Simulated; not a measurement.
# Cd2Au2, r2SCAN: a self-consistent calculation at fixed positions

Program: an electronic-structure code (development build), plane waves with its own PAW datasets. The cell is a crystal's, with a point defect. It was generated, and needn't be a real material.

## Input

Lengths are in Å, energies in eV and positions fractional. Keys for the starting density, mixing and convergence are left out.

```yaml
crystal:
  lattice:
    - [6.393997, -0.09656, 0.088988]
    - [-0.04828, 3.163027, -0.013178]
    - [0.053362, -0.015805, 3.719425]
  atoms:
    - { symbol: Cd, position: [0.966613, 0.974064, 0.978879] }
    - { symbol: Au, position: [0.50646, 0.961622, 0.036621] }
    - { symbol: Cd, position: [0.244535, 0.583874, 0.552066] }
    - { symbol: Au, position: [0.749448, 0.506571, 0.413549] }
kpoints:
  mp_grid: { grid: [3, 6, 5], shift: [0.0, 0.0, 0.0] }
magnetization:
  spin_polarized: false
scf:
  occupations: { method: fermi_dirac }
  lower_state_search: "off"
hamiltonian:
  pseudopotentials: { kind: paw }
  xc: r2scan
basis:
  ecutwfc: 500
```

## Result

- Free energy: -42863.1641 eV per cell, -10715.7910 eV per atom (its zero depends on the PAW datasets)
- Energy extrapolated to zero smearing: -42863.1454 eV per cell
- Valence electrons: 78
- k-points at the start of the run: 46
- Spin: not polarised

Electrons near each atom are the smooth valence density's integral over a sphere (radii in Å: Cd 1.40, Au 1.40). The spheres may overlap, only waves up to 11 Å⁻¹ are summed, and the values aren't ionic charges.

| Atom | Electrons |
|---|---|
| Cd 1 | 18.92 |
| Au 2 | 17.95 |
| Cd 3 | 18.80 |
| Au 4 | 18.01 |

Long-wave Fourier components of the smooth valence density, as its integral over the cell times exp(-iG·r), in electrons:

| h k l | d, Å | Re | Im |
|---|---|---|---|
| 1 0 0 | 6.390 | 1.29 | 3.33 |
| 0 0 1 | 3.718 | 2.31 | -3.35 |
| 1 0 1 | 3.254 | 11.9 | 10.9 |
| 2 0 0 | 3.195 | -1.20 | 3.71 |
| 1 0 -1 | 3.175 | -9.52 | 1.20 |
| 0 1 0 | 3.162 | 1.37 | 12.7 |
| 1 -1 0 | 2.869 | -4.28 | 3.49 |
| 1 1 0 | 2.800 | 6.76 | 2.72 |
| 2 0 1 | 2.458 | 38.1 | 5.15 |
| 0 1 -1 | 2.418 | 38.5 | -2.82 |
| 0 1 1 | 2.400 | 35.4 | -0.64 |
| 2 0 -1 | 2.390 | 38.0 | 4.14 |
| 1 -1 1 | 2.293 | 0.68 | 2.96 |
| 2 -1 0 | 2.282 | 36.0 | 6.39 |

This state isn't known to be the ground state.
